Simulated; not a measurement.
# Au2Sr2Sb2, a composed functional: a self-consistent calculation at fixed positions

Program: an electronic-structure code (development build), plane waves with its own PAW datasets. The cell is strained, with displaced atoms. It was generated, and needn't be a real material.

## Input

Lengths are in Å, energies in eV and positions fractional. Keys for the starting density, mixing and convergence are left out.

```yaml
crystal:
  lattice:
    - [2.320963, 4.067874, -0.090371]
    - [-2.344417, 4.081414, -0.056811]
    - [-0.062465, -0.158166, 9.141991]
  atoms:
    - { symbol: Au, position: [0.011315, 0.993701, 0.002698] }
    - { symbol: Au, position: [0.008705, 0.002981, 0.507887] }
    - { symbol: Sr, position: [0.336362, 0.314604, 0.258978] }
    - { symbol: Sr, position: [0.664732, 0.675354, 0.750303] }
    - { symbol: Sb, position: [0.345632, 0.330157, 0.751937] }
    - { symbol: Sb, position: [0.6641, 0.664764, 0.246158] }
kpoints:
  mp_grid: { grid: [5, 5, 2], shift: [0.0, 0.0, 0.0] }
magnetization:
  spin_polarized: false
scf:
  occupations: { method: cold, width: 0.0213 }
  lower_state_search: "off"
hamiltonian:
  pseudopotentials: { kind: paw }
  xc: { exchange: b88, correlation: pbe }
basis:
  ecutwfc: 420
```

## Result

- Free energy: -46503.7165 eV per cell, -7750.6194 eV per atom (its zero depends on the PAW datasets)
- Energy extrapolated to zero smearing: -46503.7163 eV per cell
- Valence electrons: 88
- k-points at the start of the run: 26
- Spin: not polarised

Electrons near each atom are the smooth valence density's integral over a sphere (radii in Å: Au 1.40, Sr 1.40, Sb 1.40). The spheres may overlap, only waves up to 11 Å⁻¹ are summed, and the values aren't ionic charges.

| Atom | Electrons |
|---|---|
| Au 1 | 17.64 |
| Au 2 | 17.66 |
| Sr 3 | 8.34 |
| Sr 4 | 8.34 |
| Sb 5 | 13.28 |
| Sb 6 | 13.29 |

Long-wave Fourier components of the smooth valence density, as the integral over the cell of the density times exp(-iG·r), in electrons:

| h k l | d, Å | Re | Im |
|---|---|---|---|
| 0 0 1 | 9.137 | 0.04 | 0.60 |
| 0 0 2 | 4.569 | -6.52 | -1.52 |
| 1 1 0 | 4.073 | 11.9 | -1.58 |
| 0 1 0 | 4.059 | 12.9 | -0.03 |
| 1 0 0 | 4.037 | 10.7 | -1.43 |
| 1 1 -1 | 3.770 | 8.98 | -0.79 |
| 1 0 -1 | 3.734 | -7.74 | 0.23 |
| 0 1 -1 | 3.717 | -7.77 | 0.81 |
| 0 1 1 | 3.702 | 7.64 | 1.61 |
| 1 1 1 | 3.672 | -8.82 | 1.18 |
| 1 0 1 | 3.653 | 7.62 | 0.10 |
| 1 1 -2 | 3.095 | 38.9 | 0.60 |
| 1 0 -2 | 3.071 | 37.6 | -0.07 |
| 0 0 3 | 3.046 | -0.08 | 1.07 |

This state isn't known to be the ground state.
